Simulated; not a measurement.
# BiTe2Pr, PBE: a self-consistent calculation at fixed positions

Program: an electronic-structure code (development build), plane waves with its own PAW datasets. The cell is a known structure type with other elements put in, then strained and with its atoms displaced. It was generated, and needn't be a real material.

## Input

Lengths are in Å, energies in eV and positions fractional. Keys for the starting density, mixing and convergence are left out.

```yaml
crystal:
  lattice:
    - [1.290021, -4.380559, 0.012165]
    - [1.265427, -2.002919, -3.829268]
    - [8.090202, -0.071417, 0.008237]
  atoms:
    - { symbol: Bi, position: [0.482336, 0.49373, 0.490736] }
    - { symbol: Te, position: [0.735666, 0.761163, 0.761449] }
    - { symbol: Te, position: [0.278514, 0.237085, 0.248224] }
    - { symbol: Pr, position: [0.027601, 0.958909, 0.016402] }
kpoints:
  mp_grid: { grid: [5, 5, 3], shift: [0.0, 0.0, 0.0] }
magnetization:
  spin_polarized: false
scf:
  occupations: { method: fermi_dirac }
  lower_state_search: "off"
hamiltonian:
  pseudopotentials: { kind: paw }
  xc: pbe
basis:
  ecutwfc: 420
```

## Result

- Free energy: -33292.6324 eV per cell, -8323.1581 eV per atom (its zero depends on the PAW datasets)
- Energy extrapolated to zero smearing: -33292.3441 eV per cell
- Valence electrons: 60
- k-points at the start of the run: 38
- Spin: not polarised

Electrons near each atom are the smooth valence density's integral over a sphere (radii in Å: Bi 1.40, Te 1.40, Pr 1.40). The spheres may overlap, only waves up to 11 Å⁻¹ are summed, and the values aren't ionic charges.

| Atom | Electrons |
|---|---|
| Bi 1 | 12.68 |
| Te 2 | 14.13 |
| Te 3 | 14.18 |
| Pr 4 | 10.43 |

Long-wave Fourier components of the smooth valence density, as its integral over the cell times exp(-iG·r), in electrons:

| h k l | d, Å | Re | Im |
|---|---|---|---|
| 0 0 1 | 7.633 | -1.03 | -1.94 |
| 1 0 0 | 3.881 | -5.45 | -2.23 |
| 1 1 1 | 3.880 | -1.73 | -2.22 |
| 0 1 0 | 3.836 | -0.88 | 1.57 |
| 0 0 2 | 3.816 | -5.41 | 0.95 |
| 1 0 1 | 3.740 | -5.65 | 1.27 |
| 1 1 0 | 3.709 | -5.45 | 2.93 |
| 0 1 1 | 3.682 | -5.34 | 2.61 |
| 1 1 2 | 3.253 | 34.4 | -0.53 |
| 1 0 -1 | 3.234 | 34.3 | -0.26 |
| 0 1 -1 | 3.219 | 34.1 | 2.74 |
| 1 0 2 | 3.002 | -1.49 | -3.99 |
| 1 1 -1 | 2.971 | -4.20 | 0.37 |
| 0 1 2 | 2.963 | -5.09 | -0.72 |

This state isn't known to be the ground state.
